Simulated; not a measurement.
# Co2NdSi2, PBE: a self-consistent calculation at fixed positions

Program: an electronic-structure code (development build), plane waves with its own PAW datasets. The cell is a known structure type with other elements put in, then strained and with its atoms displaced. It was generated, and needn't be a real material.

## Input

Lengths are in Å, energies in eV and positions fractional. Keys for the starting density, mixing and convergence are left out.

```yaml
crystal:
  lattice:
    - [-0.088302, 4.118054, -0.024993]
    - [4.039762, -0.088302, 0.038361]
    - [1.929958, 2.044697, -4.818224]
  atoms:
    - { symbol: Co, position: [0.713945, 0.243928, 0.514265] }
    - { symbol: Co, position: [0.279006, 0.776928, 0.499201] }
    - { symbol: Nd, position: [0.006497, 0.032696, 0.99066] }
    - { symbol: Si, position: [0.386087, 0.396477, 0.220053] }
    - { symbol: Si, position: [0.592442, 0.60061, 0.768628] }
kpoints:
  mp_grid: { grid: [5, 5, 4], shift: [0.5, 0.0, 0.5] }
magnetization:
  spin_polarized: false
scf:
  occupations: { method: fermi_dirac }
  lower_state_search: "off"
hamiltonian:
  pseudopotentials: { kind: paw }
  xc: pbe
basis:
  ecutwfc: 420
```

## Result

- Free energy: -18856.2035 eV per cell, -3771.2407 eV per atom (its zero depends on the PAW datasets)
- Energy extrapolated to zero smearing: -18855.9066 eV per cell
- Valence electrons: 56
- k-points at the start of the run: 50
- Spin: not polarised

Electrons near each atom are the smooth valence density's integral over a sphere (radii in Å: Co 1.39, Nd 1.40, Si 1.40). The spheres may overlap, only waves up to 11 Å⁻¹ are summed, and the values aren't ionic charges.

| Atom | Electrons |
|---|---|
| Co 1 | 16.77 |
| Co 2 | 16.76 |
| Nd 3 | 11.59 |
| Si 4 | 3.71 |
| Si 5 | 3.86 |

Long-wave Fourier components of the smooth valence density, as its integral over the cell times exp(-iG·r), in electrons:

| h k l | d, Å | Re | Im |
|---|---|---|---|
| 0 0 1 | 4.824 | -19.1 | 1.90 |
| 1 0 1 | 3.801 | 10.2 | -0.23 |
| 1 0 0 | 3.769 | -0.24 | -0.68 |
| 0 1 0 | 3.749 | 8.15 | -1.94 |
| 0 1 1 | 3.699 | 4.08 | -1.18 |
| 1 -1 0 | 2.946 | -16.5 | -1.02 |
| 1 1 1 | 2.821 | -15.9 | 1.14 |
| 1 0 2 | 2.548 | 3.25 | 0.65 |
| 1 -1 1 | 2.539 | 28.0 | 2.18 |
| 0 1 -1 | 2.538 | 1.96 | -1.26 |
| 1 0 -1 | 2.520 | 11.2 | -0.11 |
| 0 1 2 | 2.493 | 5.67 | -0.41 |
| 1 -1 -1 | 2.490 | 27.2 | 3.42 |
| 1 1 0 | 2.441 | 26.0 | -2.06 |

This state isn't known to be the ground state.
